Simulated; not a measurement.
# Ce2CdN3, a composed functional: a self-consistent calculation at fixed positions

Program: an electronic-structure code (development build), plane waves with its own PAW datasets. The cell is a slab in vacuum. It was generated, and needn't be a real material.

## Input

Lengths are in Å, energies in eV and positions fractional. Keys for the starting density, mixing and convergence are left out.

```yaml
crystal:
  lattice:
    - [3.562966, 0.0, 0.0]
    - [1.738006, -6.860206, 0.0]
    - [0.0, 0.0, 14.76624]
  atoms:
    - { symbol: Ce, position: [0.396847, 0.42246, 0.227226] }
    - { symbol: Ce, position: [0.690318, 0.748901, 0.070774] }
    - { symbol: Cd, position: [0.00693, 0.096488, 0.149448] }
    - { symbol: "N", position: [0.000323, 0.001649, 0.026097] }
    - { symbol: "N", position: [0.113639, 0.7812, 0.190806] }
    - { symbol: "N", position: [0.889657, 0.385612, 0.102409] }
kpoints:
  mp_grid: { grid: [5, 3, 1], shift: [0.5, 0.5, 0.0] }
magnetization:
  spin_polarized: false
scf:
  occupations: { method: gaussian, width: 0.0141 }
  lower_state_search: "off"
hamiltonian:
  pseudopotentials: { kind: paw }
  xc: { exchange: { pbe: 0.11, rpbe: 0.89 }, correlation: pbesol }
basis:
  ecutwfc: 420
```

## Result

- Free energy: -22618.3636 eV per cell, -3769.7273 eV per atom (its zero depends on the PAW datasets)
- Energy extrapolated to zero smearing: -22618.3624 eV per cell
- Valence electrons: 59
- k-points at the start of the run: 8
- Spin: not polarised

Electrons near each atom are the smooth valence density's integral over a sphere (radii in Å: Ce 1.40, Cd 1.40, N 1.02). The spheres may overlap, only waves up to 11 Å⁻¹ are summed, and the values aren't ionic charges.

| Atom | Electrons |
|---|---|
| Ce 1 | 9.37 |
| Ce 2 | 9.38 |
| Cd 3 | 19.22 |
| N 4 | 4.65 |
| N 5 | 4.63 |
| N 6 | 4.63 |

Long-wave Fourier components of the smooth valence density, as its integral over the cell times exp(-iG·r), in electrons:

| h k l | d, Å | Re | Im |
|---|---|---|---|
| 0 0 1 | 14.766 | 34.3 | -40.4 |
| 0 0 2 | 7.383 | -6.58 | -37.7 |
| 0 1 0 | 6.860 | 8.80 | -3.85 |
| 0 1 1 | 6.222 | 3.72 | -2.69 |
| 0 1 -1 | 6.222 | 15.6 | 3.92 |
| 0 1 2 | 5.026 | 1.62 | -2.34 |
| 0 1 -2 | 5.026 | 9.19 | 17.1 |
| 0 0 3 | 4.922 | -19.3 | -10.0 |
| 0 1 3 | 3.999 | -3.06 | 0.52 |
| 0 1 -3 | 3.999 | -7.76 | 16.6 |
| 0 0 4 | 3.692 | -8.05 | 5.52 |
| 1 0 0 | 3.454 | 17.9 | 1.13 |
| 1 1 0 | 3.443 | 15.0 | -7.32 |
| 0 2 0 | 3.430 | 3.33 | -3.61 |

This state isn't known to be the ground state.
